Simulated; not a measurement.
# Si2Ni2Pr, r2SCAN: a self-consistent calculation at fixed positions

Program: an electronic-structure code (development build), plane waves with its own PAW datasets. The cell is disordered. It was generated, and needn't be a real material.

## Input

Lengths are in Å, energies in eV and positions fractional. Keys for the starting density, mixing and convergence are left out.

```yaml
crystal:
  lattice:
    - [4.295894, -0.388279, 0.141468]
    - [-0.171646, 4.884427, -0.452366]
    - [0.130696, -0.195429, 3.958256]
  atoms:
    - { symbol: Si, position: [0.965023, 0.224971, 0.711484] }
    - { symbol: Si, position: [0.634565, 0.342845, 0.386576] }
    - { symbol: Ni, position: [0.1599, 0.390165, 0.223391] }
    - { symbol: Ni, position: [0.414277, 0.027257, 0.737456] }
    - { symbol: Pr, position: [0.832957, 0.835818, 0.147052] }
kpoints:
  mp_grid: { grid: [4, 4, 5], shift: [0.0, 0.0, 0.0] }
magnetization:
  spin_polarized: false
scf:
  occupations: { method: tetrahedron }
  lower_state_search: standard
hamiltonian:
  pseudopotentials: { kind: paw }
  xc: r2scan
basis:
  ecutwfc: 500
```

## Result

- Free energy: -19916.3951 eV per cell, -3983.2790 eV per atom (its zero depends on the PAW datasets)
- Valence electrons: 57
- k-points at the start of the run: 42
- Spin: not polarised

Electrons near each atom are the smooth valence density's integral over a sphere (radii in Å: Si 1.40, Ni 1.38, Pr 1.40). The spheres may overlap, only waves up to 11 Å⁻¹ are summed, and the values aren't ionic charges.

| Atom | Electrons |
|---|---|
| Si 1 | 4.02 |
| Si 2 | 3.91 |
| Ni 3 | 18.13 |
| Ni 4 | 17.82 |
| Pr 5 | 10.61 |

Long-wave Fourier components of the smooth valence density, as its integral over the cell times exp(-iG·r), in electrons:

| h k l | d, Å | Re | Im |
|---|---|---|---|
| 0 1 0 | 4.824 | 7.15 | -9.72 |
| 1 0 0 | 4.275 | -0.21 | -11.8 |
| 0 0 1 | 3.920 | 3.95 | -5.34 |
| 1 -1 0 | 3.407 | -3.06 | 5.19 |
| 0 1 -1 | 3.265 | 1.19 | -19.9 |
| 1 1 0 | 3.026 | -27.0 | 3.36 |
| 1 0 1 | 2.968 | 3.88 | -18.7 |
| 0 1 1 | 2.859 | -3.03 | 23.8 |
| 1 0 -1 | 2.816 | 4.28 | 19.8 |
| 1 -1 1 | 2.766 | 24.2 | -12.0 |
| 1 1 -1 | 2.452 | -13.8 | 1.58 |
| 1 -1 -1 | 2.413 | -15.6 | 16.4 |
| 0 2 0 | 2.412 | 11.4 | 11.2 |
| 1 1 1 | 2.342 | 8.13 | 4.34 |

This state isn't known to be the ground state.
